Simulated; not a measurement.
# Cs2PdC2Hg, PBE: a self-consistent calculation at fixed positions

Program: an electronic-structure code (development build), plane waves with its own PAW datasets. The cell is a crystal's, with a point defect. It was generated, and needn't be a real material.

## Input

Lengths are in Å, energies in eV and positions fractional. Keys for the starting density, mixing and convergence are left out.

```yaml
crystal:
  lattice:
    - [2.978, 5.380252, 0.090436]
    - [-3.112956, 5.458169, -0.022502]
    - [0.106391, 0.036948, 5.723472]
  atoms:
    - { symbol: Cs, position: [0.327071, 0.309906, 0.272189] }
    - { symbol: Cs, position: [0.673208, 0.651856, 0.746658] }
    - { symbol: Pd, position: [0.010524, 0.993521, 0.021237] }
    - { symbol: C, position: [0.982481, 0.001109, 0.39694] }
    - { symbol: C, position: [0.004448, 0.998192, 0.615404] }
    - { symbol: Hg, position: [0.645992, 0.175107, 0.812009] }
kpoints:
  mp_grid: { grid: [4, 4, 3], shift: [0.0, 0.0, 0.0] }
magnetization:
  spin_polarized: false
scf:
  occupations: { method: fermi_dirac }
  lower_state_search: "off"
hamiltonian:
  pseudopotentials: { kind: paw }
  xc: pbe
basis:
  ecutwfc: 420
```

## Result

- Free energy: -32626.5158 eV per cell, -5437.7526 eV per atom (its zero depends on the PAW datasets)
- Energy extrapolated to zero smearing: -32626.5151 eV per cell
- Valence electrons: 64
- k-points at the start of the run: 26
- Spin: not polarised

Electrons near each atom are the smooth valence density's integral over a sphere (radii in Å: Cs 1.40, Pd 1.40, C 1.06, Hg 1.40). The spheres may overlap, only waves up to 11 Å⁻¹ are summed, and the values aren't ionic charges.

| Atom | Electrons |
|---|---|
| Cs 1 | 6.71 |
| Cs 2 | 6.70 |
| Pd 3 | 17.47 |
| C 4 | 4.16 |
| C 5 | 4.24 |
| Hg 6 | 18.99 |

Long-wave Fourier components of the smooth valence density, as its integral over the cell times exp(-iG·r), in electrons:

| h k l | d, Å | Re | Im |
|---|---|---|---|
| 0 0 1 | 5.720 | 16.0 | 14.3 |
| 1 1 0 | 5.418 | 23.2 | 14.7 |
| 0 1 0 | 5.365 | 24.5 | -15.4 |
| 1 0 0 | 5.249 | 6.40 | 12.5 |
| 0 1 -1 | 3.966 | 7.61 | -7.66 |
| 1 1 1 | 3.960 | 7.29 | 9.40 |
| 1 0 1 | 3.945 | -12.9 | -6.35 |
| 1 1 -1 | 3.907 | 17.0 | -0.85 |
| 0 1 1 | 3.863 | 16.5 | -0.52 |
| 1 0 -1 | 3.795 | 24.1 | 13.9 |
| 1 2 0 | 3.142 | 36.2 | 2.26 |
| 2 1 0 | 3.072 | 10.3 | -2.69 |
| 1 -1 0 | 3.043 | 10.1 | -4.23 |
| 0 0 2 | 2.860 | -2.08 | 6.06 |

This state isn't known to be the ground state.
